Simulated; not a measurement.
# Li4Sn6Pr2, PBE: a self-consistent calculation at fixed positions

Program: an electronic-structure code (development build), plane waves with its own PAW datasets. The cell is a known structure type with other elements put in, at an estimated volume. It was generated, and needn't be a real material.

## Input

Lengths are in Å, energies in eV and positions fractional. Keys for the starting density, mixing and convergence are left out.

```yaml
crystal:
  lattice:
    - [0.0, 10.53517352, 0.0]
    - [5.66250776, -2.63379338, 0.0]
    - [0.0, 0.0, -4.13363058]
  atoms:
    - { symbol: Li, position: [0.32975, 0.319, 0.5] }
    - { symbol: Li, position: [0.82975, 0.319, 0.5] }
    - { symbol: Li, position: [0.17025, 0.681, 0.5] }
    - { symbol: Li, position: [0.67025, 0.681, 0.5] }
    - { symbol: Sn, position: [0.25, 0.0, 0.0] }
    - { symbol: Sn, position: [0.75, 0.0, 0.0] }
    - { symbol: Sn, position: [0.42845, 0.7138, 0.5] }
    - { symbol: Sn, position: [0.92845, 0.7138, 0.5] }
    - { symbol: Sn, position: [0.07155, 0.2862, 0.5] }
    - { symbol: Sn, position: [0.57155, 0.2862, 0.5] }
    - { symbol: Pr, position: [0.0, 0.0, 0.0], spin: 2.0 }
    - { symbol: Pr, position: [0.5, 0.0, 0.0], spin: -2.0 }
kpoints:
  mp_grid: { grid: [2, 3, 4], shift: [0.5, 0.5, 0.5] }
magnetization:
  spin_polarized: true
scf:
  occupations: { method: cold, width: 0.0338 }
hamiltonian:
  pseudopotentials: { kind: paw }
  xc: pbe
basis:
  ecutwfc: 420
```

## Result

- Free energy: -50823.0435 eV per cell, -4235.2536 eV per atom (its zero depends on the PAW datasets)
- Energy extrapolated to zero smearing: -50823.0446 eV per cell
- Valence electrons: 122
- k-points at the start of the run: 6
- Spin: collinear
- Total spin moment of the cell: about 0.0 μB

Electrons near each atom are the smooth valence density's integral over a sphere (radii in Å: Li 1.40, Sn 1.40, Pr 1.40). The spheres may overlap, only waves up to 11 Å⁻¹ are summed, and the values aren't ionic charges. The spin moments are the program's own, from other spheres that don't overlap.

| Atom | Electrons | Spin moment, μB |
|---|---|---|
| Li 1 | 3.18 | 0.00 |
| Li 2 | 3.18 | 0.00 |
| Li 3 | 3.18 | 0.00 |
| Li 4 | 3.18 | 0.00 |
| Sn 5 | 12.53 | 0.00 |
| Sn 6 | 12.53 | 0.00 |
| Sn 7 | 12.61 | -0.02 |
| Sn 8 | 12.61 | 0.02 |
| Sn 9 | 12.61 | 0.02 |
| Sn 10 | 12.61 | -0.02 |
| Pr 11 | 11.25 | 1.81 |
| Pr 12 | 11.25 | -1.81 |

Long-wave Fourier components of the smooth valence density, as its integral over the cell times exp(-iG·r), in electrons:

| h k l | d, Å | Re | Im |
|---|---|---|---|
| 0 1 0 | 5.662 | 28.8 | 0.00 |
| 2 0 0 | 4.776 | 18.6 | 0.00 |
| 2 -1 0 | 4.776 | 18.6 | 0.00 |
| 0 0 1 | 4.134 | -13.0 | 0.00 |
| 0 1 1 | 3.339 | 42.0 | 0.00 |
| 0 1 -1 | 3.339 | 42.0 | 0.00 |
| 2 0 1 | 3.126 | -21.9 | 0.00 |
| 2 0 -1 | 3.126 | -21.9 | 0.00 |
| 2 -1 1 | 3.126 | -21.9 | 0.00 |
| 2 -1 -1 | 3.126 | -21.9 | 0.00 |
| 2 1 0 | 3.068 | -27.5 | 0.00 |
| 2 -2 0 | 3.068 | -27.5 | 0.00 |
| 0 2 0 | 2.831 | -6.32 | 0.00 |
| 4 -1 0 | 2.634 | 58.9 | 0.00 |

This state isn't known to be the ground state. An open f shell has many self-consistent states, and a run often ends in a higher one.
